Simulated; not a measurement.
# Pd2F4, LC-ωPBE: a self-consistent calculation at fixed positions

Program: an electronic-structure code (development build), plane waves with its own PAW datasets. The cell is strained, with displaced atoms. It was generated, and needn't be a real material.

## Input

Lengths are in Å, energies in eV and positions fractional. Keys for the starting density, mixing and convergence are left out.

```yaml
crystal:
  lattice:
    - [4.970027, -0.000509, -1.0e-06]
    - [-0.000509, 4.964413, -0.001385]
    - [-1.0e-06, -0.000947, 3.39619]
  atoms:
    - { symbol: Pd, position: [0.029753, 0.022925, 0.022029], spin: 1.0 }
    - { symbol: Pd, position: [0.558531, 0.522749, 0.512364], spin: -1.0 }
    - { symbol: F, position: [0.329754, 0.320929, 0.000973], spin: 0.0 }
    - { symbol: F, position: [0.188164, 0.806931, 0.463709], spin: 0.0 }
    - { symbol: F, position: [0.672058, 0.702576, 0.992728], spin: 0.0 }
    - { symbol: F, position: [0.823446, 0.19019, 0.474873], spin: 0.0 }
kpoints:
  mp_grid: { grid: [4, 4, 5], shift: [0, 0, 0] }
magnetization:
  spin_polarized: true
scf:
  occupations: { method: cold, width: 0.1564 }
hamiltonian:
  pseudopotentials: { kind: paw }
  xc: lc_wpbe
basis:
  ecutwfc: 420
```

## Result

- Free energy: -17175.1590 eV per cell, -2862.5265 eV per atom (its zero depends on the PAW datasets)
- Energy extrapolated to zero smearing: -17175.1590 eV per cell
- Valence electrons: 64
- k-points at the start of the run: 42
- Spin: collinear
- Total spin moment of the cell: about 0.0 μB

Electrons near each atom are the smooth valence density's integral over a sphere (radii in Å: Pd 1.40, F 0.96). The spheres may overlap, only waves up to 11 Å⁻¹ are summed, and the values aren't ionic charges. The spin moments are the program's own, from other spheres that don't overlap.

| Atom | Electrons | Spin moment, μB |
|---|---|---|
| Pd 1 | 16.96 | 1.39 |
| Pd 2 | 17.02 | -1.36 |
| F 3 | 6.72 | -0.01 |
| F 4 | 6.73 | 0.08 |
| F 5 | 6.79 | -0.10 |
| F 6 | 6.75 | 0.04 |

Long-wave Fourier components of the smooth valence density, as the integral over the cell of the density times exp(-iG·r), in electrons:

| h k l | d, Å | Re | Im |
|---|---|---|---|
| 1 0 0 | 4.970 | -0.08 | 2.36 |
| 0 1 0 | 4.964 | -0.05 | 0.36 |
| 1 -1 0 | 3.513 | 28.4 | -2.22 |
| 1 1 0 | 3.512 | 27.2 | -10.0 |
| 0 0 1 | 3.396 | 0.12 | -2.76 |
| 1 0 -1 | 2.804 | 12.6 | -2.63 |
| 1 0 1 | 2.804 | 10.2 | -8.99 |
| 0 1 -1 | 2.804 | 14.2 | 0.30 |
| 0 1 1 | 2.802 | 13.6 | -5.90 |
| 2 0 0 | 2.485 | 4.55 | -9.57 |
| 0 2 0 | 2.482 | 4.41 | -4.61 |
| 1 -1 1 | 2.442 | 16.2 | 2.98 |
| 1 1 -1 | 2.442 | -15.0 | 4.93 |
| 1 -1 -1 | 2.441 | 16.3 | 1.13 |

This state isn't known to be the ground state.
